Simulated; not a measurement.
# CsZn4As3, a composed functional +U: a self-consistent calculation at fixed positions

Program: an electronic-structure code (development build), plane waves with its own PAW datasets. The cell is strained, with displaced atoms. It was generated, and needn't be a real material.

## Input

Lengths are in Å, energies in eV and positions fractional. Keys for the starting density, mixing and convergence are left out.

```yaml
crystal:
  lattice:
    - [4.183292, 0.051563, 0.032249]
    - [0.051563, 4.410706, 0.026606]
    - [0.081577, 0.067303, 10.581929]
  atoms:
    - { symbol: Cs, position: [0.987669, 0.02288, 0.511783] }
    - { symbol: Zn, position: [0.008535, 0.469816, 0.159074] }
    - { symbol: Zn, position: [0.478532, 0.992991, 0.14348] }
    - { symbol: Zn, position: [0.979913, 0.5203, 0.855572] }
    - { symbol: Zn, position: [0.512505, 0.984114, 0.847932] }
    - { symbol: As, position: [0.491808, 0.516171, 0.282197] }
    - { symbol: As, position: [0.539774, 0.470051, 0.716766] }
    - { symbol: As, position: [0.979927, 0.014839, 0.991568] }
kpoints:
  mp_grid: { grid: [4, 4, 2], shift: [0.0, 0.0, 0.5] }
magnetization:
  spin_polarized: false
scf:
  occupations: { method: fermi_dirac }
  lower_state_search: "off"
hamiltonian:
  pseudopotentials: { kind: paw }
  xc: { exchange: pbe, correlation: lda }
  hubbard:
    projectors: all-electron-ortho-atomic
    sites: [{ species: Zn, l: d, u_eff: 7.29 }]
basis:
  ecutwfc: 420
```

## Result

- Free energy: -33824.5052 eV per cell, -4228.0631 eV per atom (its zero depends on the PAW datasets)
- Energy extrapolated to zero smearing: -33824.4930 eV per cell
- Valence electrons: 102
- k-points at the start of the run: 16
- Spin: not polarised

Electrons near each atom are the smooth valence density's integral over a sphere (radii in Å: Cs 1.40, Zn 1.40, As 1.40). The spheres may overlap, only waves up to 11 Å⁻¹ are summed, and the values aren't ionic charges.

| Atom | Electrons |
|---|---|
| Cs 1 | 6.72 |
| Zn 2 | 11.23 |
| Zn 3 | 11.20 |
| Zn 4 | 11.30 |
| Zn 5 | 11.25 |
| As 6 | 14.16 |
| As 7 | 14.14 |
| As 8 | 14.27 |

Eigenvalues of the Hubbard occupation matrices (for one spin):

- Zn 2 3d: 1.00 1.00 1.00 1.00 1.00
- Zn 3 3d: 1.00 1.00 1.00 1.00 1.00
- Zn 4 3d: 1.00 1.00 1.00 1.00 1.00
- Zn 5 3d: 1.00 1.00 1.00 1.00 1.00

Long-wave Fourier components of the smooth valence density, as its integral over the cell times exp(-iG·r), in electrons:

| h k l | d, Å | Re | Im |
|---|---|---|---|
| 0 0 1 | 10.580 | 27.7 | 1.11 |
| 0 0 2 | 5.290 | -17.9 | 0.64 |
| 0 1 0 | 4.410 | -6.93 | -2.13 |
| 1 0 0 | 4.182 | -7.00 | 4.43 |
| 0 1 1 | 4.088 | 13.1 | 2.20 |
| 0 1 -1 | 4.053 | 12.0 | -1.45 |
| 1 0 1 | 3.910 | 4.93 | 1.16 |
| 1 0 -1 | 3.869 | 18.0 | 0.35 |
| 0 0 3 | 3.527 | -14.4 | 3.79 |
| 0 1 2 | 3.408 | 30.9 | -0.90 |
| 0 1 -2 | 3.367 | 39.2 | -0.41 |
| 1 0 2 | 3.305 | 30.6 | 0.98 |
| 1 0 -2 | 3.257 | 34.5 | -1.65 |
| 1 1 0 | 3.071 | 0.05 | -3.89 |

This state isn't known to be the ground state.
